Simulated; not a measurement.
# S4Nb2Na2, PBE +U: a self-consistent calculation at fixed positions

Program: an electronic-structure code (development build), plane waves with its own PAW datasets. The cell is a known structure type with other elements put in, at an estimated volume. It was generated, and needn't be a real material.

## Input

Lengths are in Å, energies in eV and positions fractional. Keys for the starting density, mixing and convergence are left out.

```yaml
crystal:
  lattice:
    - [1.67704, 2.904714, 0.0]
    - [-1.67704, 2.904714, 0.0]
    - [0.0, 0.0, 14.82704]
  atoms:
    - { symbol: S, position: [0.3333, 0.3334, 0.141] }
    - { symbol: S, position: [0.6666, 0.6667, 0.641] }
    - { symbol: S, position: [0.3333, 0.3334, 0.359] }
    - { symbol: S, position: [0.6667, 0.6667, 0.859] }
    - { symbol: Nb, position: [0.0, 0.0, 0.25], spin: 1, spin_axis: [0.1035, 0.13576, 0.98532] }
    - { symbol: Nb, position: [0.0, 0.0, 0.75], spin: 1, spin_axis: [0.04556, 0.90808, -0.4163] }
    - { symbol: Na, position: [0.0, 0.0, 0.0] }
    - { symbol: Na, position: [0.0, 0.0, 0.5] }
kpoints:
  mp_grid: { grid: [6, 6, 2], shift: [0.0, 0.0, 0.0] }
magnetization:
  noncollinear: true
  spin_orbit: false
scf:
  occupations: { method: fermi_dirac }
hamiltonian:
  pseudopotentials: { kind: paw }
  xc: pbe
  hubbard:
    projectors: all-electron-ortho-atomic
    sites: [{ species: Nb, l: d, u_eff: 2.36 }]
basis:
  ecutwfc: 420
```

## Result

- Free energy: -15689.8157 eV per cell, -1961.2270 eV per atom (its zero depends on the PAW datasets)
- Energy extrapolated to zero smearing: -15689.8117 eV per cell
- Valence electrons: 68
- k-points at the start of the run: 72
- Spin: spinor wavefunctions, with every site's spin moment under 0.01 μB

Electrons near each atom are the smooth valence density's integral over a sphere (radii in Å: S 1.32, Nb 1.40, Na 1.40). The spheres may overlap, only waves up to 11 Å⁻¹ are summed, and the values aren't ionic charges.

| Atom | Electrons |
|---|---|
| S 1 | 5.50 |
| S 2 | 5.50 |
| S 3 | 5.50 |
| S 4 | 5.50 |
| Nb 5 | 11.38 |
| Nb 6 | 11.38 |
| Na 7 | 8.33 |
| Na 8 | 8.33 |

Eigenvalues of the Hubbard occupation matrices (spin and orbital together):

- Nb 5 4d: 0.34 0.34 0.34 0.34 0.44 0.44 0.44 0.44 0.54 0.55
- Nb 6 4d: 0.34 0.34 0.34 0.34 0.44 0.44 0.44 0.44 0.54 0.55

Long-wave Fourier components of the smooth valence density, as its integral over the cell times exp(-iG·r), in electrons:

| h k l | d, Å | Re | Im |
|---|---|---|---|
| 0 0 2 | 7.413 | -10.5 | 0.00 |
| 0 0 4 | 3.707 | 17.6 | 0.00 |
| 1 0 0 | 2.905 | 21.2 | 0.00 |
| 0 1 0 | 2.905 | 21.2 | 0.00 |
| 1 1 0 | 2.905 | 21.2 | 0.00 |
| 1 0 1 | 2.850 | -6.43 | 0.00 |
| 1 0 -1 | 2.850 | 6.44 | 0.00 |
| 0 1 1 | 2.850 | -6.44 | 0.00 |
| 0 1 -1 | 2.850 | 6.44 | 0.00 |
| 1 1 1 | 2.850 | 6.43 | 0.00 |
| 1 1 -1 | 2.850 | -6.44 | 0.00 |
| 0 1 2 | 2.704 | 1.71 | 0.00 |
| 0 1 -2 | 2.704 | 1.71 | 0.00 |
| 1 0 2 | 2.704 | 1.71 | 0.00 |

This state isn't known to be the ground state.
